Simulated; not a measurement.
# Na2O2Hg, a composed functional: a self-consistent calculation at fixed positions

Program: an electronic-structure code (development build), plane waves with its own PAW datasets. The cell is a known structure type with other elements put in, at an estimated volume, with no exact symmetry. It was generated, and needn't be a real material.

## Input

Lengths are in Å, energies in eV and positions fractional. Keys for the starting density, mixing and convergence are left out.

```yaml
crystal:
  lattice:
    - [-0.03369044, 3.54328446, -0.01317845]
    - [3.34180524, -0.03369044, -0.03541526]
    - [1.72306108, 1.78047494, -6.60377284]
  atoms:
    - { symbol: Na, position: [0.321511, 0.316608, 0.350378] }
    - { symbol: Na, position: [0.670914, 0.691657, 0.644649] }
    - { symbol: O, position: [0.136405, 0.163113, 0.707042] }
    - { symbol: O, position: [0.866016, 0.887394, 0.292907] }
    - { symbol: Hg, position: [0.002096, 0.007861, 0.00831] }
kpoints:
  mp_grid: { grid: [5, 6, 3], shift: [0.0, 0.0, 0.0] }
magnetization:
  spin_polarized: false
scf:
  occupations: { method: tetrahedron }
  lower_state_search: "off"
hamiltonian:
  pseudopotentials: { kind: paw }
  xc:
    exchange: { pbe: { weight: 1.0, kappa: 0.751, mu: 0.2394 } }
    correlation: pbe
basis:
  ecutwfc: 420
```

## Result

- Free energy: -17957.6349 eV per cell, -3591.5270 eV per atom (its zero depends on the PAW datasets)
- Valence electrons: 50
- k-points at the start of the run: 46
- Spin: not polarised

Electrons near each atom are the smooth valence density's integral over a sphere (radii in Å: Na 1.40, O 0.95, Hg 1.40). The spheres may overlap, only waves up to 11 Å⁻¹ are summed, and the values aren't ionic charges.

| Atom | Electrons |
|---|---|
| Na 1 | 8.39 |
| Na 2 | 8.38 |
| O 3 | 5.61 |
| O 4 | 5.69 |
| Hg 5 | 19.02 |

Long-wave Fourier components of the smooth valence density, as the integral over the cell of the density times exp(-iG·r), in electrons:

| h k l | d, Å | Re | Im |
|---|---|---|---|
| 0 0 1 | 6.578 | 4.76 | -1.05 |
| 1 0 1 | 3.428 | 13.0 | -1.18 |
| 1 0 0 | 3.414 | 13.8 | -0.38 |
| 0 0 2 | 3.289 | 1.13 | -1.52 |
| 0 1 1 | 3.255 | 11.5 | -2.12 |
| 0 1 0 | 3.222 | 13.9 | -1.48 |
| 1 0 2 | 2.767 | 16.0 | -0.61 |
| 1 0 -1 | 2.745 | 16.5 | 0.61 |
| 0 1 2 | 2.685 | 16.0 | -0.41 |
| 0 1 -1 | 2.631 | 15.9 | 0.70 |
| 1 -1 0 | 2.455 | 29.7 | 2.10 |
| 1 1 1 | 2.407 | 29.1 | -2.20 |
| 1 -1 -1 | 2.308 | 1.34 | 0.37 |
| 1 -1 1 | 2.292 | -0.38 | -0.98 |

This state isn't known to be the ground state.
